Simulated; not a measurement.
# NiCl2, a composed functional: a self-consistent calculation at fixed positions

Program: an electronic-structure code (development build), plane waves with its own PAW datasets. The cell is strained, with displaced atoms. It was generated, and needn't be a real material.

## Input

Lengths are in Å, energies in eV and positions fractional. Keys for the starting density, mixing and convergence are left out.

```yaml
crystal:
  lattice:
    - [3.426155, 0.01239, -0.002344]
    - [-1.702347, 2.966435, -0.0072]
    - [-0.010977, -1.997517, 5.631695]
  atoms:
    - { symbol: Ni, position: [0.975277, 0.989486, 0.012372] }
    - { symbol: Cl, position: [0.27012, 0.500587, 0.757405] }
    - { symbol: Cl, position: [0.743064, 0.497967, 0.256304] }
kpoints:
  mp_grid: { grid: [4, 5, 2], shift: [0, 0, 0] }
magnetization:
  spin_polarized: false
scf:
  occupations: { method: fermi_dirac }
hamiltonian:
  pseudopotentials: { kind: paw }
  xc: { exchange: pbe, correlation: pbe, exx: { coeff: 0.353 } }
basis:
  ecutwfc: 420
```

## Result

The hybrid ran on the mesh above. Its free energy and density were then corrected to a 6×6×3 mesh, by adding the change that a PBE run showed between the two meshes.

- Free energy: -8000.4474 eV per cell, -2666.8158 eV per atom (its zero depends on the PAW datasets)
- Valence electrons: 32
- k-points at the start of the run: 22
- Spin: not polarised

Electrons near each atom are the smooth valence density's integral over a sphere (radii in Å: Ni 1.38, Cl 1.28). The spheres may overlap, only waves up to 11 Å⁻¹ are summed, and the values aren't ionic charges.

| Atom | Electrons |
|---|---|
| Ni 1 | 17.25 |
| Cl 2 | 6.25 |
| Cl 3 | 6.28 |

Long-wave Fourier components of the smooth valence density, as its integral over the cell times exp(-iG·r), in electrons:

| h k l | d, Å | Re | Im |
|---|---|---|---|
| 0 0 1 | 5.626 | 16.3 | -1.26 |
| 1 0 0 | 2.930 | 12.6 | 2.11 |
| 0 1 -1 | 2.930 | 13.2 | 1.91 |
| 1 -1 0 | 2.914 | 13.7 | 1.16 |
| 0 0 2 | 2.813 | 6.63 | -1.48 |
| 1 0 -1 | 2.812 | 6.39 | 3.04 |
| 0 1 0 | 2.799 | 6.71 | 0.85 |
| 1 -1 1 | 2.794 | 6.81 | 0.72 |
| 0 1 -2 | 2.437 | 16.5 | 3.09 |
| 1 0 1 | 2.428 | 17.0 | 0.55 |
| 1 -1 -1 | 2.421 | 16.5 | 1.99 |
| 1 0 -2 | 2.237 | 11.1 | 3.49 |
| 1 -1 2 | 2.227 | 11.0 | -0.69 |
| 0 1 1 | 2.225 | 11.3 | -0.12 |

This state isn't known to be the ground state.
